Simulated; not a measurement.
# AgEr2In8, r2SCAN: a self-consistent calculation at fixed positions

Program: an electronic-structure code (development build), plane waves with its own PAW datasets. The cell is a known structure type with other elements put in, at an estimated volume. It was generated, and needn't be a real material.

## Input

Lengths are in Å, energies in eV and positions fractional. Keys for the starting density, mixing and convergence are left out.

```yaml
crystal:
  lattice:
    - [4.607684, 0.0, 0.0]
    - [0.0, 4.607684, 0.0]
    - [0.0, 0.0, 12.054783]
  atoms:
    - { symbol: Ag, position: [0.0, 0.0, 0.5] }
    - { symbol: Er, position: [0.0, 0.0, 0.80526] }
    - { symbol: Er, position: [0.0, 0.0, 0.19474] }
    - { symbol: In, position: [0.5, 0.0, 0.0] }
    - { symbol: In, position: [0.0, 0.5, 0.0] }
    - { symbol: In, position: [0.0, 0.5, 0.61836] }
    - { symbol: In, position: [0.5, 0.0, 0.61836] }
    - { symbol: In, position: [0.0, 0.5, 0.38164] }
    - { symbol: In, position: [0.5, 0.0, 0.38164] }
    - { symbol: In, position: [0.5, 0.5, 0.80366] }
    - { symbol: In, position: [0.5, 0.5, 0.19634] }
kpoints:
  mp_grid: { grid: [4, 4, 2], shift: [0.5, 0.5, 0.5] }
magnetization:
  spin_polarized: false
scf:
  occupations: { method: fermi_dirac }
  lower_state_search: standard
hamiltonian:
  pseudopotentials: { kind: paw }
  xc: r2scan
basis:
  ecutwfc: 500
```

## Result

- Free energy: -76695.6124 eV per cell, -6972.3284 eV per atom (its zero depends on the PAW datasets)
- Energy extrapolated to zero smearing: -76695.2251 eV per cell
- Valence electrons: 167
- k-points at the start of the run: 16 (the crystal's symmetry wasn't imposed)
- Spin: not polarised

Electrons near each atom are the smooth valence density's integral over a sphere (radii in Å: Ag 1.40, Er 1.40, In 1.40). The spheres may overlap, only waves up to 11 Å⁻¹ are summed, and the values aren't ionic charges.

| Atom | Electrons |
|---|---|
| Ag 1 | 18.44 |
| Er 2 | 20.01 |
| Er 3 | 20.01 |
| In 4 | 11.45 |
| In 5 | 11.45 |
| In 6 | 11.58 |
| In 7 | 11.58 |
| In 8 | 11.58 |
| In 9 | 11.58 |
| In 10 | 11.48 |
| In 11 | 11.48 |

Long-wave Fourier components of the smooth valence density, as its integral over the cell times exp(-iG·r), in electrons:

| h k l | d, Å | Re | Im |
|---|---|---|---|
| 0 0 1 | 12.055 | -7.46 | 0.00 |
| 0 0 2 | 6.027 | -4.37 | 0.00 |
| 0 1 0 | 4.608 | 31.6 | 0.00 |
| 1 0 0 | 4.608 | 31.6 | 0.00 |
| 0 1 1 | 4.304 | -9.91 | 0.00 |
| 0 1 -1 | 4.304 | -9.91 | 0.00 |
| 1 0 1 | 4.304 | -9.91 | 0.00 |
| 1 0 -1 | 4.304 | -9.91 | 0.00 |
| 0 0 3 | 4.018 | -18.5 | 0.00 |
| 0 1 2 | 3.661 | 3.16 | 0.00 |
| 0 1 -2 | 3.661 | 3.16 | 0.00 |
| 1 0 2 | 3.661 | 3.16 | 0.00 |
| 1 0 -2 | 3.661 | 3.16 | 0.00 |
| 1 1 0 | 3.258 | 11.3 | 0.00 |

This state isn't known to be the ground state.
